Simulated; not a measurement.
# Pd2Na2F6, PBE +U: a self-consistent calculation at fixed positions

Program: an electronic-structure code (development build), plane waves with its own PAW datasets. The cell is a known structure type with other elements put in, at an estimated volume. It was generated, and needn't be a real material.

## Input

Lengths are in Å, energies in eV and positions fractional. Keys for the starting density, mixing and convergence are left out.

```yaml
crystal:
  lattice:
    - [3.08772563, 0.0, 0.0]
    - [1.54386232, -5.12347925, 0.0]
    - [0.0, 0.0, -7.53615313]
  symmetry: { detect: false, time_reversal: true }
  atoms:
    - { symbol: Pd, position: [0.0, 0.0, 0.0], spin: 1.0 }
    - { symbol: Pd, position: [0.0, 0.0, 0.5], spin: 1.0 }
    - { symbol: Na, position: [0.254, 0.492, 0.75] }
    - { symbol: Na, position: [0.746, 0.508, 0.25] }
    - { symbol: F, position: [0.9276, 0.1448, 0.75] }
    - { symbol: F, position: [0.0724, 0.8552, 0.25] }
    - { symbol: F, position: [0.6273, 0.7454, 0.9424] }
    - { symbol: F, position: [0.3727, 0.2546, 0.4424] }
    - { symbol: F, position: [0.3727, 0.2546, 0.0576] }
    - { symbol: F, position: [0.6273, 0.7454, 0.5576] }
kpoints:
  mp_grid: { grid: [6, 4, 3], shift: [0.5, 0.5, 0.5] }
magnetization:
  spin_polarized: true
scf:
  occupations: { method: gaussian, width: 0.1648 }
  lower_state_search: standard
hamiltonian:
  pseudopotentials: { kind: paw }
  xc: pbe
  hubbard:
    projectors: all-electron-ortho-atomic
    sites:
      - { species: Pd, l: d, u_eff: 3.49 }
      - { species: F, l: p, u_eff: 0.0 }
    v: [{ species: [Pd, F], l: [d, p], v: 0.66, r_cut: 2.43 }]
basis:
  ecutwfc: 420
```

## Result

- Free energy: -21766.8177 eV per cell, -2176.6818 eV per atom (its zero depends on the PAW datasets)
- Energy extrapolated to zero smearing: -21766.8177 eV per cell
- Valence electrons: 96
- k-points at the start of the run: 36
- Spin: collinear
- Total spin moment of the cell: about 0.0 μB

Electrons near each atom are the smooth valence density's integral over a sphere (radii in Å: Pd 1.40, Na 1.40, F 0.96). The spheres may overlap, only waves up to 11 Å⁻¹ are summed, and the values aren't ionic charges. The spin moments are the program's own, from other spheres that don't overlap.

| Atom | Electrons | Spin moment, μB |
|---|---|---|
| Pd 1 | 17.50 | 1.27 |
| Pd 2 | 17.50 | -1.27 |
| Na 3 | 8.29 | 0.00 |
| Na 4 | 8.29 | 0.00 |
| F 5 | 6.77 | 0.00 |
| F 6 | 6.77 | 0.00 |
| F 7 | 6.74 | 0.15 |
| F 8 | 6.74 | -0.15 |
| F 9 | 6.74 | 0.15 |
| F 10 | 6.74 | -0.15 |

Long-wave Fourier components of the smooth valence density, as its integral over the cell times exp(-iG·r), in electrons:

| h k l | d, Å | Re | Im |
|---|---|---|---|
| 0 1 0 | 5.123 | 21.9 | 0.00 |
| 0 1 1 | 4.237 | 1.78 | 0.00 |
| 0 1 -1 | 4.237 | -1.78 | 0.00 |
| 0 0 2 | 3.768 | 18.2 | 0.00 |
| 0 1 2 | 3.035 | 29.3 | 0.00 |
| 0 1 -2 | 3.035 | 29.3 | 0.00 |
| 1 0 0 | 2.956 | 17.1 | 0.00 |
| 1 1 0 | 2.956 | 17.1 | 0.00 |
| 1 0 1 | 2.752 | 2.93 | 0.00 |
| 1 0 -1 | 2.752 | -2.93 | 0.00 |
| 1 1 1 | 2.752 | -2.93 | 0.00 |
| 1 1 -1 | 2.752 | 2.93 | 0.00 |
| 0 2 0 | 2.562 | 10.1 | 0.00 |
| 0 2 1 | 2.425 | 8.41 | 0.00 |

This state isn't known to be the ground state.
